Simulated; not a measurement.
# CsB6, r2SCAN: a self-consistent calculation at fixed positions

Program: an electronic-structure code (development build), plane waves with its own PAW datasets. The cell is a known structure type with other elements put in, then strained and with its atoms displaced. It was generated, and needn't be a real material.

## Input

Lengths are in Å, energies in eV and positions fractional. Keys for the starting density, mixing and convergence are left out.

```yaml
crystal:
  lattice:
    - [4.384994, -0.032014, 0.13073]
    - [-0.032014, 4.539256, -0.058127]
    - [0.13073, -0.058127, 4.537835]
  atoms:
    - { symbol: Cs, position: [0.448169, 0.465193, 0.480345] }
    - { symbol: B, position: [0.03804, 0.981817, 0.232644] }
    - { symbol: B, position: [0.002344, 0.988273, 0.665534] }
    - { symbol: B, position: [0.296983, 0.02568, 0.999893] }
    - { symbol: B, position: [0.679, 0.958475, 0.021571] }
    - { symbol: B, position: [0.996897, 0.317378, 0.999109] }
    - { symbol: B, position: [0.028503, 0.701842, 0.039982] }
kpoints:
  mp_grid: { grid: [4, 4, 4], shift: [0.5, 0.5, 0.5] }
magnetization:
  spin_polarized: false
scf:
  occupations: { method: fermi_dirac, width: 0.1063 }
  lower_state_search: "off"
hamiltonian:
  pseudopotentials: { kind: paw }
  xc: r2scan
basis:
  ecutwfc: 500
```

## Result

- Free energy: -6621.1822 eV per cell, -945.8832 eV per atom (its zero depends on the PAW datasets)
- Energy extrapolated to zero smearing: -6621.1432 eV per cell
- Valence electrons: 27
- k-points at the start of the run: 32
- Spin: not polarised

Electrons near each atom are the smooth valence density's integral over a sphere (radii in Å: Cs 1.40, B 1.15). The spheres may overlap, only waves up to 11 Å⁻¹ are summed, and the values aren't ionic charges.

| Atom | Electrons |
|---|---|
| Cs 1 | 6.80 |
| B 2 | 3.64 |
| B 3 | 2.55 |
| B 4 | 3.41 |
| B 5 | 2.85 |
| B 6 | 2.87 |
| B 7 | 3.26 |

Long-wave Fourier components of the smooth valence density, as its integral over the cell times exp(-iG·r), in electrons:

| h k l | d, Å | Re | Im |
|---|---|---|---|
| 0 1 0 | 4.538 | 1.64 | -0.47 |
| 0 0 1 | 4.531 | 2.22 | -1.81 |
| 1 0 0 | 4.379 | 1.76 | -2.69 |
| 0 1 -1 | 3.247 | 4.26 | 0.86 |
| 1 0 1 | 3.245 | 4.13 | 0.50 |
| 1 -1 0 | 3.172 | 4.37 | -0.45 |
| 0 1 1 | 3.167 | 4.97 | 0.85 |
| 1 1 0 | 3.131 | 3.31 | 1.44 |
| 1 0 -1 | 3.061 | 4.51 | 0.77 |
| 1 -1 1 | 2.675 | -4.55 | -0.64 |
| 1 1 1 | 2.606 | -3.59 | -1.60 |
| 1 1 -1 | 2.547 | -4.02 | -0.81 |
| 1 -1 -1 | 2.529 | -3.04 | -0.01 |
| 0 2 0 | 2.269 | 2.97 | 1.04 |

This state isn't known to be the ground state.
